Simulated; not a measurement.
# YbBiAu, r2SCAN: a self-consistent calculation at fixed positions

Program: an electronic-structure code (development build), plane waves with its own PAW datasets. The cell is a slab in vacuum. It was generated, and needn't be a real material.

## Input

Lengths are in Å, energies in eV and positions fractional. Keys for the starting density, mixing and convergence are left out.

```yaml
crystal:
  lattice:
    - [4.807065, 0.0, 0.0]
    - [2.409371, 4.268695, 0.0]
    - [0.0, 0.0, 19.52727439]
  atoms:
    - { symbol: Yb, position: [0.557372, 0.508126, 0.5647114] }
    - { symbol: Bi, position: [0.517492, 0.540588, 0.4352886] }
    - { symbol: Au, position: [0.252364, 0.188243, 0.51317498] }
kpoints:
  mp_grid: { grid: [4, 4, 1], shift: [0.5, 0.0, 0.0] }
magnetization:
  spin_polarized: true
scf:
  occupations: { method: fermi_dirac }
hamiltonian:
  pseudopotentials: { kind: paw }
  xc: r2scan
efield:
  axis: 3
  dipole_correction: true
basis:
  ecutwfc: 500
```

## Result

- Free energy: -39378.5352 eV per cell, -13126.1784 eV per atom (its zero depends on the PAW datasets)
- Energy extrapolated to zero smearing: -39378.4538 eV per cell
- Valence electrons: 58
- k-points at the start of the run: 8
- Spin: collinear
- Total spin moment of the cell: about 1.2 μB

Electrons near each atom are the smooth valence density's integral over a sphere (radii in Å: Yb 1.40, Bi 1.40, Au 1.40). The spheres may overlap, only waves up to 11 Å⁻¹ are summed, and the values aren't ionic charges. The spin moments are the program's own, from other spheres that don't overlap.

| Atom | Electrons | Spin moment, μB |
|---|---|---|
| Yb 1 | 22.18 | 0.24 |
| Bi 2 | 12.89 | 0.18 |
| Au 3 | 17.81 | 0.05 |

Long-wave Fourier components of the smooth valence density, as the integral over the cell of the density times exp(-iG·r), in electrons:

| h k l | d, Å | Re | Im |
|---|---|---|---|
| 0 0 1 | 19.527 | -54.0 | 5.04 |
| 0 0 2 | 9.764 | 43.3 | -9.40 |
| 0 0 3 | 6.509 | -28.6 | 12.5 |
| 0 0 4 | 4.882 | 13.3 | -14.0 |
| 0 1 0 | 4.269 | -23.9 | -10.1 |
| 1 1 0 | 4.191 | 13.6 | -16.8 |
| 1 0 0 | 4.186 | -28.6 | -6.86 |
| 0 1 1 | 4.170 | 23.2 | 7.19 |
| 0 1 -1 | 4.170 | 19.5 | 13.3 |
| 1 1 1 | 4.098 | -9.36 | 17.5 |
| 1 1 -1 | 4.098 | -13.4 | 13.8 |
| 1 0 1 | 4.093 | 25.1 | 4.34 |
| 1 0 -1 | 4.093 | 26.9 | 10.3 |
| 0 1 2 | 3.911 | -17.7 | -4.95 |

This state isn't known to be the ground state.
